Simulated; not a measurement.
# Ba2CuWO5, PBE +U: a self-consistent calculation at fixed positions

Program: an electronic-structure code (development build), plane waves with its own PAW datasets. The cell is a crystal's, with a point defect. It was generated, and needn't be a real material.

## Input

Lengths are in Å, energies in eV and positions fractional. Keys for the starting density, mixing and convergence are left out.

```yaml
crystal:
  lattice:
    - [0.049837, 5.41588, 0.105311]
    - [5.553685, 0.049837, -0.061956]
    - [2.849843, 2.651131, -4.371581]
  atoms:
    - { symbol: Ba, position: [0.754517, 0.248694, 0.496822] }
    - { symbol: Ba, position: [0.257045, 0.760595, 0.488782] }
    - { symbol: Cu, position: [0.002841, 0.000591, 0.999278], spin: 1.0 }
    - { symbol: W, position: [0.485977, 0.499288, 0.012235], spin: 1.0 }
    - { symbol: O, position: [0.249652, 0.266335, 0.995372] }
    - { symbol: O, position: [0.272313, 0.770346, 0.002192] }
    - { symbol: O, position: [0.771451, 0.727401, 0.998379] }
    - { symbol: O, position: [0.744442, 0.246575, 0.987035] }
    - { symbol: O, position: [0.285592, 0.283298, 0.43771] }
kpoints:
  mp_grid: { grid: [4, 4, 4], shift: [0.0, 0.0, 0.5] }
magnetization:
  spin_polarized: true
scf:
  occupations: { method: fermi_dirac, width: 0.0858 }
  lower_state_search: "off"
hamiltonian:
  pseudopotentials: { kind: paw }
  xc: pbe
  hubbard:
    projectors: all-electron-ortho-atomic
    sites:
      - { species: Cu, l: d, u_eff: 5.79 }
      - { species: W, l: d, u_eff: 3.99 }
basis:
  ecutwfc: 420
```

## Result

- Free energy: -31745.6810 eV per cell, -3527.2979 eV per atom (its zero depends on the PAW datasets)
- Energy extrapolated to zero smearing: -31745.6577 eV per cell
- Valence electrons: 83
- k-points at the start of the run: 32
- Spin: collinear
- Total spin moment of the cell: about 0.4 μB

Electrons near each atom are the smooth valence density's integral over a sphere (radii in Å: Ba 1.40, Cu 1.40, W 1.40, O 0.95). The spheres may overlap, only waves up to 11 Å⁻¹ are summed, and the values aren't ionic charges. The spin moments are the program's own, from other spheres that don't overlap.

| Atom | Electrons | Spin moment, μB |
|---|---|---|
| Ba 1 | 7.41 | 0.01 |
| Ba 2 | 7.40 | 0.01 |
| Cu 3 | 19.18 | 0.01 |
| W 4 | 13.33 | 0.05 |
| O 5 | 5.74 | 0.00 |
| O 6 | 5.77 | 0.00 |
| O 7 | 5.71 | 0.00 |
| O 8 | 5.71 | 0.00 |
| O 9 | 5.75 | 0.02 |

Long-wave Fourier components of the smooth valence density, as its integral over the cell times exp(-iG·r), in electrons:

| h k l | d, Å | Re | Im |
|---|---|---|---|
| 0 1 1 | 4.741 | 5.62 | 5.96 |
| 1 0 0 | 4.688 | 5.19 | -6.35 |
| 0 1 0 | 4.645 | 5.50 | -5.44 |
| 1 0 1 | 4.530 | 5.02 | 4.94 |
| 0 0 1 | 4.390 | 31.3 | -2.64 |
| 1 1 1 | 3.912 | 19.8 | -0.58 |
| 1 -1 0 | 3.840 | 19.8 | -0.34 |
| 1 -1 -1 | 2.954 | 23.7 | 1.67 |
| 1 1 0 | 2.938 | 23.7 | 1.29 |
| 1 1 2 | 2.904 | 23.2 | -2.24 |
| 1 -1 1 | 2.831 | 22.7 | -2.36 |
| 0 2 1 | 2.776 | 14.2 | -0.57 |
| 2 0 1 | 2.706 | 13.7 | 1.34 |
| 1 0 -1 | 2.617 | 10.4 | 1.98 |

This state isn't known to be the ground state.
